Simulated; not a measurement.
# Bi4Te4Pd6, a composed functional: a self-consistent calculation at fixed positions

Program: an electronic-structure code (development build), plane waves with its own PAW datasets. The cell is a known structure type with other elements put in, at an estimated volume. It was generated, and needn't be a real material.

## Input

Lengths are in Å, energies in eV and positions fractional. Keys for the starting density, mixing and convergence are left out.

```yaml
crystal:
  lattice:
    - [8.504375, 0.0, 0.0]
    - [0.0, 5.872756, 0.0]
    - [0.0, 0.0, 6.247783]
  atoms:
    - { symbol: Bi, position: [0.25, 0.75, 0.8069] }
    - { symbol: Bi, position: [0.75, 0.25, 0.1931] }
    - { symbol: Bi, position: [0.25, 0.25, 0.2571] }
    - { symbol: Bi, position: [0.75, 0.75, 0.7429] }
    - { symbol: Te, position: [0.9558, 0.25, 0.6656] }
    - { symbol: Te, position: [0.5442, 0.25, 0.6656] }
    - { symbol: Te, position: [0.4558, 0.75, 0.3344] }
    - { symbol: Te, position: [0.0442, 0.75, 0.3344] }
    - { symbol: Pd, position: [0.25, 0.25, 0.7826] }
    - { symbol: Pd, position: [0.75, 0.75, 0.2174] }
    - { symbol: Pd, position: [0.0, 0.0, 0.0] }
    - { symbol: Pd, position: [0.5, 0.5, 0.0] }
    - { symbol: Pd, position: [0.5, 0.0, 0.0] }
    - { symbol: Pd, position: [0.0, 0.5, 0.0] }
kpoints:
  mp_grid: { grid: [2, 3, 3], shift: [0.0, 0.5, 0.5] }
magnetization:
  spin_polarized: false
scf:
  occupations: { method: gaussian, width: 0.0531 }
  lower_state_search: "off"
hamiltonian:
  pseudopotentials: { kind: paw }
  xc: { exchange: r2scan, correlation: pbe }
basis:
  ecutwfc: 500
```

## Result

- Free energy: -119530.0343 eV per cell, -8537.8596 eV per atom (its zero depends on the PAW datasets)
- Energy extrapolated to zero smearing: -119530.0316 eV per cell
- Valence electrons: 232
- k-points at the start of the run: 8
- Spin: not polarised

Electrons near each atom are the smooth valence density's integral over a sphere (radii in Å: Bi 1.40, Te 1.40, Pd 1.40). The spheres may overlap, only waves up to 11 Å⁻¹ are summed, and the values aren't ionic charges.

| Atom | Electrons |
|---|---|
| Bi 1 | 12.80 |
| Bi 2 | 12.80 |
| Bi 3 | 12.66 |
| Bi 4 | 12.66 |
| Te 5 | 14.21 |
| Te 6 | 14.21 |
| Te 7 | 14.21 |
| Te 8 | 14.21 |
| Pd 9 | 17.43 |
| Pd 10 | 17.43 |
| Pd 11 | 17.50 |
| Pd 12 | 17.50 |
| Pd 13 | 17.50 |
| Pd 14 | 17.50 |

Long-wave Fourier components of the smooth valence density, as its integral over the cell times exp(-iG·r), in electrons:

| h k l | d, Å | Re | Im |
|---|---|---|---|
| 0 0 1 | 6.248 | 50.9 | 0.00 |
| 1 0 1 | 5.035 | 16.4 | 0.00 |
| 1 0 -1 | 5.035 | -16.4 | 0.00 |
| 1 1 0 | 4.832 | -16.2 | 0.00 |
| 1 -1 0 | 4.832 | 16.2 | 0.00 |
| 0 1 1 | 4.279 | 28.6 | 0.00 |
| 0 1 -1 | 4.279 | -28.6 | 0.00 |
| 2 0 0 | 4.252 | 27.2 | 0.00 |
| 1 1 1 | 3.822 | -4.11 | 0.00 |
| 1 1 -1 | 3.822 | -4.11 | 0.00 |
| 1 -1 1 | 3.822 | 4.11 | 0.00 |
| 1 -1 -1 | 3.822 | 4.11 | 0.00 |
| 2 0 1 | 3.515 | 23.0 | 0.00 |
| 2 0 -1 | 3.515 | 23.0 | 0.00 |

This state isn't known to be the ground state.
